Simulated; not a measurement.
# Sb2I4, PBE: a self-consistent calculation at fixed positions

Program: an electronic-structure code (development build), plane waves with its own PAW datasets. The cell is a crystal's, with a point defect. It was generated, and needn't be a real material.

## Input

Lengths are in Å, energies in eV and positions fractional. Keys for the starting density, mixing and convergence are left out.

```yaml
crystal:
  lattice:
    - [4.464059, 0.005466, 0.030405]
    - [-2.227295, 4.021967, 0.057027]
    - [0.093129, 0.255464, 13.860111]
  atoms:
    - { symbol: Sb, position: [0.424665, 0.740517, 0.009616] }
    - { symbol: I, position: [0.63943, 0.308355, 0.515266] }
    - { symbol: I, position: [0.298541, 0.672973, 0.391257] }
    - { symbol: I, position: [0.633093, 0.33682, 0.859961] }
    - { symbol: Sb, position: [0.065205, 0.02638, 0.640503] }
    - { symbol: I, position: [0.984411, 0.053563, 0.133013] }
kpoints:
  mp_grid: { grid: [5, 5, 2], shift: [0.0, 0.0, 0.5] }
magnetization:
  spin_polarized: false
scf:
  occupations: { method: methfessel_paxton, width: 0.0114 }
  lower_state_search: "off"
hamiltonian:
  pseudopotentials: { kind: paw }
  xc: pbe
total_charge: 2
basis:
  ecutwfc: 420
```

## Result

- Free energy: -43031.2940 eV per cell, -7171.8823 eV per atom (its zero depends on the PAW datasets)
- Energy extrapolated to zero smearing: -43031.2940 eV per cell
- Valence electrons: 96
- k-points at the start of the run: 25
- Spin: not polarised

Electrons near each atom are the smooth valence density's integral over a sphere (radii in Å: Sb 1.40, I 1.40). The spheres may overlap, only waves up to 11 Å⁻¹ are summed, and the values aren't ionic charges.

| Atom | Electrons |
|---|---|
| Sb 1 | 12.62 |
| I 2 | 14.83 |
| I 3 | 14.91 |
| I 4 | 14.87 |
| Sb 5 | 12.70 |
| I 6 | 14.89 |

Long-wave Fourier components of the smooth valence density, as its integral over the cell times exp(-iG·r), in electrons:

| h k l | d, Å | Re | Im |
|---|---|---|---|
| 0 0 1 | 13.852 | -2.41 | 1.92 |
| 0 0 2 | 6.926 | 23.9 | -2.55 |
| 0 0 3 | 4.617 | -7.45 | -6.06 |
| 0 1 0 | 4.023 | 4.97 | -6.30 |
| 1 0 0 | 3.907 | -7.03 | -1.07 |
| 0 1 1 | 3.901 | 20.1 | 2.82 |
| 1 -1 0 | 3.900 | -0.95 | -1.43 |
| 0 1 -1 | 3.826 | -9.65 | 7.04 |
| 1 0 1 | 3.789 | -13.0 | -1.41 |
| 1 -1 -1 | 3.760 | -14.4 | 8.57 |
| 1 -1 1 | 3.748 | 28.0 | 12.8 |
| 1 0 -1 | 3.731 | 9.12 | 9.55 |
| 0 1 2 | 3.535 | -14.0 | -26.5 |
| 0 0 4 | 3.463 | -21.1 | -0.40 |

This state isn't known to be the ground state.
